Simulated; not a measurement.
# EuZn5, PBE: a self-consistent calculation at fixed positions

Program: an electronic-structure code (development build), plane waves with its own PAW datasets. The cell is strained, with displaced atoms. It was generated, and needn't be a real material.

## Input

Lengths are in Å, energies in eV and positions fractional. Keys for the starting density, mixing and convergence are left out.

```yaml
crystal:
  lattice:
    - [2.773119, 4.883066, 0.091138]
    - [-2.716087, 4.850139, -0.033684]
    - [0.098068, 0.026061, 4.440069]
  atoms:
    - { symbol: Eu, position: [0.999985, 0.995732, 0.006891] }
    - { symbol: Zn, position: [0.505844, 0.502072, 0.510287] }
    - { symbol: Zn, position: [0.498028, 0.007543, 0.491338] }
    - { symbol: Zn, position: [0.006741, 0.496823, 0.503723] }
    - { symbol: Zn, position: [0.318985, 0.332571, 0.997324] }
    - { symbol: Zn, position: [0.646727, 0.673221, 0.009844] }
kpoints:
  mp_grid: { grid: [4, 4, 4], shift: [0.0, 0.0, 0.5] }
magnetization:
  spin_polarized: false
scf:
  occupations: { method: fermi_dirac }
  lower_state_search: "off"
hamiltonian:
  pseudopotentials: { kind: paw }
  xc: pbe
basis:
  ecutwfc: 420
```

## Result

- Free energy: -25356.4228 eV per cell, -4226.0705 eV per atom (its zero depends on the PAW datasets)
- Energy extrapolated to zero smearing: -25355.9788 eV per cell
- Valence electrons: 77
- k-points at the start of the run: 32
- Spin: not polarised

Electrons near each atom are the smooth valence density's integral over a sphere (radii in Å: Eu 1.40, Zn 1.40). The spheres may overlap, only waves up to 11 Å⁻¹ are summed, and the values aren't ionic charges.

| Atom | Electrons |
|---|---|
| Eu 1 | 14.71 |
| Zn 2 | 11.17 |
| Zn 3 | 11.23 |
| Zn 4 | 11.19 |
| Zn 5 | 11.23 |
| Zn 6 | 11.23 |

Long-wave Fourier components of the smooth valence density, as its integral over the cell times exp(-iG·r), in electrons:

| h k l | d, Å | Re | Im |
|---|---|---|---|
| 1 1 0 | 4.866 | -7.46 | -0.50 |
| 1 0 0 | 4.802 | -7.65 | -1.33 |
| 0 1 0 | 4.755 | -7.01 | -0.02 |
| 0 0 1 | 4.436 | 2.57 | -0.66 |
| 1 0 1 | 3.334 | 10.8 | -0.92 |
| 0 1 -1 | 3.299 | 10.1 | 2.44 |
| 1 1 1 | 3.297 | 9.76 | -0.04 |
| 1 1 -1 | 3.260 | 10.8 | -1.13 |
| 0 1 1 | 3.191 | 11.0 | -0.61 |
| 1 0 -1 | 3.188 | 9.28 | -0.78 |
| 2 1 0 | 2.806 | 16.8 | 4.48 |
| 1 2 0 | 2.778 | 16.9 | 2.79 |
| 1 -1 0 | 2.742 | 16.6 | 1.61 |
| 2 2 0 | 2.433 | 22.7 | -2.46 |

This state isn't known to be the ground state.
